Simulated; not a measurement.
# Cd2SbKO4, PBE: a self-consistent calculation at fixed positions

Program: an electronic-structure code (development build), plane waves with its own PAW datasets. The cell is a known structure type with other elements put in, then strained and with its atoms displaced. It was generated, and needn't be a real material.

## Input

Lengths are in Å, energies in eV and positions fractional. Keys for the starting density, mixing and convergence are left out.

```yaml
crystal:
  lattice:
    - [-3.130906, 3.016573, 3.606378]
    - [3.127123, -3.091725, 3.665873]
    - [3.099199, 3.060018, -3.669026]
  atoms:
    - { symbol: Cd, position: [0.232964, 0.705968, 0.458203] }
    - { symbol: Cd, position: [0.752621, 0.235088, 0.500863] }
    - { symbol: Sb, position: [0.027928, 0.008748, 0.98969] }
    - { symbol: K, position: [0.52484, 0.516522, 0.005944] }
    - { symbol: O, position: [0.049604, 0.718156, 0.997538] }
    - { symbol: O, position: [0.31566, 0.298563, 0.362235] }
    - { symbol: O, position: [0.70186, 0.043195, 0.023429] }
    - { symbol: O, position: [0.965609, 0.915898, 0.65586] }
kpoints:
  mp_grid: { grid: [4, 4, 4], shift: [0.5, 0.0, 0.5] }
magnetization:
  spin_polarized: false
scf:
  occupations: { method: fermi_dirac }
  lower_state_search: "off"
hamiltonian:
  pseudopotentials: { kind: paw }
  xc: pbe
basis:
  ecutwfc: 420
```

## Result

- Free energy: -26795.1049 eV per cell, -3349.3881 eV per atom (its zero depends on the PAW datasets)
- Energy extrapolated to zero smearing: -26795.0723 eV per cell
- Valence electrons: 88
- k-points at the start of the run: 32
- Spin: not polarised

Electrons near each atom are the smooth valence density's integral over a sphere (radii in Å: Cd 1.40, Sb 1.40, K 1.40, O 0.95). The spheres may overlap, only waves up to 11 Å⁻¹ are summed, and the values aren't ionic charges.

| Atom | Electrons |
|---|---|
| Cd 1 | 18.57 |
| Cd 2 | 18.59 |
| Sb 3 | 15.68 |
| K 4 | 7.85 |
| O 5 | 5.85 |
| O 6 | 5.78 |
| O 7 | 5.61 |
| O 8 | 5.97 |

Long-wave Fourier components of the smooth valence density, as its integral over the cell times exp(-iG·r), in electrons:

| h k l | d, Å | Re | Im |
|---|---|---|---|
| 1 0 -1 | 4.732 | 12.8 | -2.43 |
| 0 1 0 | 4.726 | 8.98 | 0.95 |
| 0 1 -1 | 4.710 | 12.2 | 0.40 |
| 1 0 0 | 4.615 | 13.3 | -1.07 |
| 1 -1 0 | 4.371 | -9.82 | 0.51 |
| 0 0 1 | 4.326 | -10.1 | -3.95 |
| 1 1 -1 | 3.635 | -14.1 | -7.30 |
| 1 -1 -1 | 3.113 | 28.5 | -8.51 |
| 1 -1 1 | 3.038 | 32.2 | 0.09 |
| 0 2 -1 | 2.814 | 40.0 | -7.57 |
| 1 1 -2 | 2.805 | 36.5 | 8.52 |
| 2 0 -1 | 2.776 | 36.6 | -19.6 |
| 1 1 0 | 2.762 | 37.2 | 16.9 |
| 1 -2 0 | 2.606 | 2.00 | 4.67 |

This state isn't known to be the ground state.
